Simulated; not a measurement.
# W2C2, PBE: a self-consistent calculation at fixed positions

Program: an electronic-structure code (development build), plane waves with its own PAW datasets. The cell is strained, with displaced atoms. It was generated, and needn't be a real material.

## Input

Lengths are in Å, energies in eV and positions fractional. Keys for the starting density, mixing and convergence are left out.

```yaml
crystal:
  lattice:
    - [1.459968, 2.513692, -0.029963]
    - [-1.5062, 2.540384, 0.064245]
    - [-0.183575, 0.038568, 5.893709]
  atoms:
    - { symbol: W, position: [0.910309, 0.014264, 0.041952] }
    - { symbol: W, position: [0.92002, 0.992264, 0.496337] }
    - { symbol: C, position: [0.600252, 0.565022, 0.255379] }
    - { symbol: C, position: [0.718067, 0.678119, 0.722523] }
kpoints:
  mp_grid: { grid: [7, 7, 3], shift: [0.5, 0.5, 0.5] }
magnetization:
  spin_polarized: false
scf:
  occupations: { method: fermi_dirac }
  lower_state_search: "off"
hamiltonian:
  pseudopotentials: { kind: paw }
  xc: pbe
basis:
  ecutwfc: 420
```

## Result

- Free energy: -21269.2256 eV per cell, -5317.3064 eV per atom (its zero depends on the PAW datasets)
- Energy extrapolated to zero smearing: -21269.2070 eV per cell
- Valence electrons: 36
- k-points at the start of the run: 74
- Spin: not polarised

Electrons near each atom are the smooth valence density's integral over a sphere (radii in Å: W 1.40, C 1.06). The spheres may overlap, only waves up to 11 Å⁻¹ are summed, and the values aren't ionic charges.

| Atom | Electrons |
|---|---|
| W 1 | 12.87 |
| W 2 | 13.23 |
| C 3 | 4.27 |
| C 4 | 3.96 |

Long-wave Fourier components of the smooth valence density, as its integral over the cell times exp(-iG·r), in electrons:

| h k l | d, Å | Re | Im |
|---|---|---|---|
| 0 0 1 | 5.885 | -1.13 | -3.35 |
| 0 0 2 | 2.942 | 8.80 | -4.01 |
| 0 1 0 | 2.575 | 9.32 | 2.22 |
| 1 0 0 | 2.536 | 8.24 | 8.98 |
| 1 1 0 | 2.527 | 9.63 | 3.01 |
| 0 1 1 | 2.413 | -1.07 | -1.69 |
| 1 0 -1 | 2.370 | -0.43 | 0.04 |
| 1 1 1 | 2.332 | 0.38 | -3.81 |
| 1 1 -1 | 2.311 | 0.05 | 3.30 |
| 0 1 -1 | 2.308 | 0.93 | -0.38 |
| 1 0 1 | 2.290 | -0.06 | -0.38 |
| 0 1 2 | 1.999 | 9.07 | -3.27 |
| 1 0 -2 | 1.968 | 5.91 | 3.18 |
| 0 0 3 | 1.962 | -0.38 | -2.76 |

This state isn't known to be the ground state.
